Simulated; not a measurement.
# GeBaP2N8, r2SCAN: a self-consistent calculation at fixed positions

Program: an electronic-structure code (development build), plane waves with its own PAW datasets. The cell is a known structure type with other elements put in, then strained and with its atoms displaced. It was generated, and needn't be a real material.

## Input

Lengths are in Å, energies in eV and positions fractional. Keys for the starting density, mixing and convergence are left out.

```yaml
crystal:
  lattice:
    - [4.041105, 2.580605, 0.007542]
    - [4.042408, -2.58265, -0.019229]
    - [0.687208, -0.040708, -7.906809]
  atoms:
    - { symbol: Ge, position: [0.98651, 0.001595, 0.00187] }
    - { symbol: Ba, position: [0.010832, 0.99539, 0.512771] }
    - { symbol: P, position: [0.330644, 0.385506, 0.804468] }
    - { symbol: P, position: [0.663972, 0.633342, 0.199538] }
    - { symbol: "N", position: [0.228621, 0.245023, 0.953963] }
    - { symbol: "N", position: [0.779896, 0.774854, 0.057865] }
    - { symbol: "N", position: [0.31889, 0.324089, 0.611501] }
    - { symbol: "N", position: [0.717672, 0.651303, 0.364377] }
    - { symbol: "N", position: [0.708662, 0.256472, 0.815657] }
    - { symbol: "N", position: [0.77615, 0.255088, 0.167878] }
    - { symbol: "N", position: [0.304589, 0.783257, 0.161305] }
    - { symbol: "N", position: [0.258352, 0.696745, 0.819177] }
kpoints:
  mp_grid: { grid: [4, 4, 3], shift: [0.5, 0.5, 0.0] }
magnetization:
  spin_polarized: false
scf:
  occupations: { method: fermi_dirac }
  lower_state_search: "off"
hamiltonian:
  pseudopotentials: { kind: paw }
  xc: r2scan
basis:
  ecutwfc: 500
```

## Result

- Free energy: -14851.5452 eV per cell, -1237.6288 eV per atom (its zero depends on the PAW datasets)
- Energy extrapolated to zero smearing: -14851.3975 eV per cell
- Valence electrons: 74
- k-points at the start of the run: 24
- Spin: not polarised

Electrons near each atom are the smooth valence density's integral over a sphere (radii in Å: Ge 1.40, Ba 1.40, P 1.39, N 1.02). The spheres may overlap, only waves up to 11 Å⁻¹ are summed, and the values aren't ionic charges.

| Atom | Electrons |
|---|---|
| Ge 1 | 14.48 |
| Ba 2 | 7.35 |
| P 3 | 9.46 |
| P 4 | 9.42 |
| N 5 | 5.13 |
| N 6 | 5.28 |
| N 7 | 4.86 |
| N 8 | 5.24 |
| N 9 | 4.84 |
| N 10 | 4.94 |
| N 11 | 4.93 |
| N 12 | 5.24 |

Long-wave Fourier components of the smooth valence density, as its integral over the cell times exp(-iG·r), in electrons:

| h k l | d, Å | Re | Im |
|---|---|---|---|
| 0 0 1 | 7.905 | 18.4 | 0.09 |
| 1 0 0 | 4.347 | 10.6 | 0.85 |
| 0 1 0 | 4.346 | 8.33 | -0.35 |
| 1 1 0 | 4.026 | 16.8 | 0.62 |
| 0 0 2 | 3.953 | 9.19 | -2.34 |
| 0 1 1 | 3.902 | 18.7 | -1.16 |
| 1 0 1 | 3.873 | 19.6 | 0.19 |
| 1 0 -1 | 3.748 | -5.04 | 1.73 |
| 1 1 1 | 3.723 | -3.29 | 2.57 |
| 0 1 -1 | 3.721 | -2.28 | 1.69 |
| 1 1 -1 | 3.466 | 19.8 | -1.27 |
| 0 1 2 | 3.009 | 15.5 | -4.16 |
| 1 0 2 | 2.983 | 15.3 | -1.49 |
| 1 1 2 | 2.954 | 1.63 | 0.61 |

This state isn't known to be the ground state.
